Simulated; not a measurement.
# Sn2F2Ge, a composed functional: a self-consistent calculation at fixed positions

Program: an electronic-structure code (development build), plane waves with its own PAW datasets. The cell is a crystal's, with a point defect. It was generated, and needn't be a real material.

## Input

Lengths are in Å, energies in eV and positions fractional. Keys for the starting density, mixing and convergence are left out.

```yaml
crystal:
  lattice:
    - [-2.839922, 0.039317, 2.762878]
    - [2.831847, 0.004245, 2.754803]
    - [-0.035072, 5.564633, 0.043562]
  atoms:
    - { symbol: Sn, position: [0.095889, 0.998353, 0.988586] }
    - { symbol: Sn, position: [0.480142, 0.506615, 0.482508] }
    - { symbol: F, position: [0.034412, 0.054565, 0.521512] }
    - { symbol: F, position: [0.502916, 0.483306, 0.02538] }
    - { symbol: Ge, position: [0.053494, 0.48004, 0.726103] }
kpoints:
  mp_grid: { grid: [5, 5, 3], shift: [0.0, 0.0, 0.5] }
magnetization:
  spin_polarized: false
scf:
  occupations: { method: fermi_dirac }
  lower_state_search: "off"
hamiltonian:
  pseudopotentials: { kind: paw }
  xc: { exchange: { slater: 0.48, pbe: 0.52 }, correlation: pbe }
basis:
  ecutwfc: 420
```

## Result

- Free energy: -17683.5568 eV per cell, -3536.7114 eV per atom (its zero depends on the PAW datasets)
- Energy extrapolated to zero smearing: -17683.5163 eV per cell
- Valence electrons: 56
- k-points at the start of the run: 38
- Spin: not polarised

Electrons near each atom are the smooth valence density's integral over a sphere (radii in Å: Sn 1.40, F 0.96, Ge 1.40). The spheres may overlap, only waves up to 11 Å⁻¹ are summed, and the values aren't ionic charges.

| Atom | Electrons |
|---|---|
| Sn 1 | 12.26 |
| Sn 2 | 12.44 |
| F 3 | 6.68 |
| F 4 | 6.62 |
| Ge 5 | 13.69 |

Long-wave Fourier components of the smooth valence density, as its integral over the cell times exp(-iG·r), in electrons:

| h k l | d, Å | Re | Im |
|---|---|---|---|
| 0 0 1 | 5.564 | -1.81 | 11.6 |
| 1 0 0 | 3.960 | 8.70 | -11.6 |
| 0 1 0 | 3.949 | -11.4 | -3.49 |
| 1 0 1 | 3.257 | 6.95 | 10.5 |
| 0 1 1 | 3.224 | 9.29 | -5.62 |
| 0 1 -1 | 3.216 | 6.33 | 7.94 |
| 1 0 -1 | 3.196 | -0.68 | -14.4 |
| 1 -1 0 | 2.836 | 16.0 | 1.00 |
| 0 0 2 | 2.782 | 16.0 | -3.02 |
| 1 1 0 | 2.759 | 14.4 | -3.92 |
| 1 -1 1 | 2.539 | -3.64 | -15.0 |
| 1 -1 -1 | 2.514 | 3.66 | 1.25 |
| 1 1 1 | 2.487 | -0.22 | -10.6 |
| 1 1 -1 | 2.456 | 1.90 | 7.11 |

This state isn't known to be the ground state.
